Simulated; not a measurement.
# PrAg2Si2, PBE: a self-consistent calculation at fixed positions

Program: an electronic-structure code (development build), plane waves with its own PAW datasets. The cell is a slab in vacuum. It was generated, and needn't be a real material.

## Input

Lengths are in Å, energies in eV and positions fractional. Keys for the starting density, mixing and convergence are left out.

```yaml
crystal:
  lattice:
    - [4.201948, 0.0, 0.0]
    - [0.00378, -4.198474, 0.0]
    - [0.0, 0.0, 21.06310796]
  atoms:
    - { symbol: Pr, position: [0.08688, 0.054234, 0.40354918] }
    - { symbol: Ag, position: [0.550645, 0.064115, 0.52977472] }
    - { symbol: Ag, position: [0.035154, 0.546689, 0.5314154] }
    - { symbol: Si, position: [0.596216, 0.547325, 0.46532601] }
    - { symbol: Si, position: [0.075709, 0.054665, 0.59645082] }
kpoints:
  mp_grid: { grid: [4, 4, 1], shift: [0.0, 0.5, 0.0] }
magnetization:
  spin_polarized: true
scf:
  occupations: { method: fermi_dirac }
hamiltonian:
  pseudopotentials: { kind: paw }
  xc: pbe
efield:
  axis: 3
  dipole_correction: true
basis:
  ecutwfc: 420
```

## Result

- Free energy: -23385.3192 eV per cell, -4677.0638 eV per atom (its zero depends on the PAW datasets)
- Energy extrapolated to zero smearing: -23385.1840 eV per cell
- Valence electrons: 59
- k-points at the start of the run: 8
- Spin: collinear
- Total spin moment of the cell: about 3.0 μB

Electrons near each atom are the smooth valence density's integral over a sphere (radii in Å: Pr 1.40, Ag 1.40, Si 1.40). The spheres may overlap, only waves up to 11 Å⁻¹ are summed, and the values aren't ionic charges. The spin moments are the program's own, from other spheres that don't overlap.

| Atom | Electrons | Spin moment, μB |
|---|---|---|
| Pr 1 | 10.41 | 2.44 |
| Ag 2 | 18.32 | 0.01 |
| Ag 3 | 18.34 | 0.01 |
| Si 4 | 3.46 | 0.00 |
| Si 5 | 3.14 | 0.04 |

Long-wave Fourier components of the smooth valence density, as its integral over the cell times exp(-iG·r), in electrons:

| h k l | d, Å | Re | Im |
|---|---|---|---|
| 0 0 1 | 21.063 | -54.4 | 1.37 |
| 0 0 2 | 10.532 | 42.7 | -4.40 |
| 0 0 3 | 7.021 | -28.5 | 9.55 |
| 0 0 4 | 5.266 | 16.2 | -16.0 |
| 0 0 5 | 4.213 | -8.06 | 22.2 |
| 1 0 0 | 4.202 | 7.28 | -2.43 |
| 0 1 0 | 4.199 | 6.80 | -4.29 |
| 1 0 1 | 4.121 | -7.49 | -0.66 |
| 1 0 -1 | 4.121 | -3.92 | 3.80 |
| 0 1 1 | 4.117 | -5.93 | 0.71 |
| 0 1 -1 | 4.117 | -4.45 | 6.62 |
| 1 0 2 | 3.903 | 4.64 | 4.00 |
| 1 0 -2 | 3.903 | -1.11 | -2.89 |
| 0 1 2 | 3.900 | 2.25 | 2.64 |

This state isn't known to be the ground state. An open f shell has many self-consistent states, and a run often ends in a higher one.
